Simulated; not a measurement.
# NiS, a composed functional: a self-consistent calculation at fixed positions

Program: an electronic-structure code (development build), plane waves with its own PAW datasets. The cell is a known structure type with other elements put in, at an estimated volume. It was generated, and needn't be a real material.

## Input

Lengths are in Å, energies in eV and positions fractional. Keys for the starting density, mixing and convergence are left out.

```yaml
crystal:
  lattice:
    - [0.0, 2.497752, 2.497752]
    - [2.497752, 0.0, 2.497752]
    - [2.497752, 2.497752, 0.0]
  atoms:
    - { symbol: Ni, position: [0.0, 0.0, 0.0], spin: 2.0 }
    - { symbol: S, position: [0.5, 0.5, 0.5], spin: 0.0 }
kpoints:
  mp_grid: { grid: [6, 6, 6], shift: [0, 0, 0] }
magnetization:
  spin_polarized: true
scf:
  occupations: { method: fermi_dirac }
hamiltonian:
  pseudopotentials: { kind: paw }
  xc: { preset: r2scan0, exx: 0.352 }
basis:
  ecutwfc: 500
```

## Result

- Free energy: -6749.0763 eV per cell, -3374.5382 eV per atom (its zero depends on the PAW datasets)
- Energy extrapolated to zero smearing: -6749.0763 eV per cell
- Valence electrons: 24
- k-points at the start of the run: 16
- Spin: collinear
- Total spin moment of the cell: about 2.0 μB

Electrons near each atom are the smooth valence density's integral over a sphere (radii in Å: Ni 1.38, S 1.32). The spheres may overlap, only waves up to 11 Å⁻¹ are summed, and the values aren't ionic charges. The spin moments are the program's own, from other spheres that don't overlap.

| Atom | Electrons | Spin moment, μB |
|---|---|---|
| Ni 1 | 17.14 | 1.78 |
| S 2 | 5.54 | 0.17 |

Long-wave Fourier components of the smooth valence density, as the integral over the cell of the density times exp(-iG·r), in electrons:

| h k l | d, Å | Re | Im |
|---|---|---|---|
| 0 0 1 | 2.884 | 10.7 | 0.00 |
| 0 1 0 | 2.884 | 10.7 | 0.00 |
| 1 0 0 | 2.884 | 10.7 | 0.00 |
| 1 1 1 | 2.884 | 10.7 | 0.00 |
| 0 1 1 | 2.498 | 14.0 | 0.00 |
| 1 0 1 | 2.498 | 14.0 | 0.00 |
| 1 1 0 | 2.498 | 14.0 | 0.00 |
| 0 1 -1 | 1.766 | 9.77 | 0.00 |
| 1 0 -1 | 1.766 | 9.77 | 0.00 |
| 1 1 2 | 1.766 | 9.77 | 0.00 |
| 1 -1 0 | 1.766 | 9.77 | 0.00 |
| 1 2 1 | 1.766 | 9.77 | 0.00 |
| 2 1 1 | 1.766 | 9.77 | 0.00 |
| 0 1 2 | 1.506 | 8.00 | 0.00 |

This state isn't known to be the ground state.
